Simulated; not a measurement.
# H2Al2Sr, PBE: a self-consistent calculation at fixed positions

Program: an electronic-structure code (development build), plane waves with its own PAW datasets. The cell matches entry 1521079 of the Crystallography Open Database, at 1.003 times its volume per atom.

## Input

Lengths are in Å, energies in eV and positions fractional. Keys for the starting density, mixing and convergence are left out.

```yaml
crystal:
  lattice:
    - [2.264665, 3.92251, 0.0]
    - [-2.264665, 3.92251, 0.0]
    - [0.0, 0.0, 4.725604]
  atoms:
    - { symbol: H, position: [0.3333, 0.3334, 0.0976] }
    - { symbol: H, position: [0.6667, 0.6666, 0.9024] }
    - { symbol: Al, position: [0.3333, 0.3334, 0.4589] }
    - { symbol: Al, position: [0.6667, 0.6666, 0.5411] }
    - { symbol: Sr, position: [0.0, 0.0, 0.0] }
kpoints:
  mp_grid: { grid: [5, 5, 4], shift: [0.0, 0.0, 0.5] }
magnetization:
  spin_polarized: false
scf:
  occupations: { method: fermi_dirac }
  lower_state_search: "off"
hamiltonian:
  pseudopotentials: { kind: paw }
  xc: pbe
basis:
  ecutwfc: 420
```

## Result

- Free energy: -4652.4581 eV per cell, -930.4916 eV per atom (its zero depends on the PAW datasets)
- Energy extrapolated to zero smearing: -4652.4508 eV per cell
- Valence electrons: 18
- k-points at the start of the run: 30
- Spin: not polarised

Electrons near each atom are the smooth valence density's integral over a sphere (radii in Å: H 0.66, Al 1.40, Sr 1.40). The spheres may overlap, only waves up to 11 Å⁻¹ are summed, and the values aren't ionic charges.

| Atom | Electrons |
|---|---|
| H 1 | 0.67 |
| H 2 | 0.67 |
| Al 3 | 2.20 |
| Al 4 | 2.20 |
| Sr 5 | 8.01 |

Long-wave Fourier components of the smooth valence density, as its integral over the cell times exp(-iG·r), in electrons:

| h k l | d, Å | Re | Im |
|---|---|---|---|
| 0 0 1 | 4.726 | 5.17 | 0.00 |
| 0 1 0 | 3.922 | 4.01 | 0.00 |
| 1 0 0 | 3.922 | 4.01 | 0.00 |
| 1 1 0 | 3.922 | 4.01 | 0.00 |
| 0 1 1 | 3.018 | 3.55 | 0.00 |
| 0 1 -1 | 3.018 | 5.53 | 0.00 |
| 1 0 1 | 3.018 | 3.55 | 0.00 |
| 1 0 -1 | 3.018 | 5.53 | 0.00 |
| 1 1 1 | 3.018 | 5.53 | 0.00 |
| 1 1 -1 | 3.018 | 3.55 | 0.00 |
| 0 0 2 | 2.363 | 3.92 | 0.00 |
| 1 2 0 | 2.265 | 4.03 | 0.00 |
| 1 -1 0 | 2.265 | 4.03 | 0.00 |
| 2 1 0 | 2.265 | 4.03 | 0.00 |

This state isn't known to be the ground state.
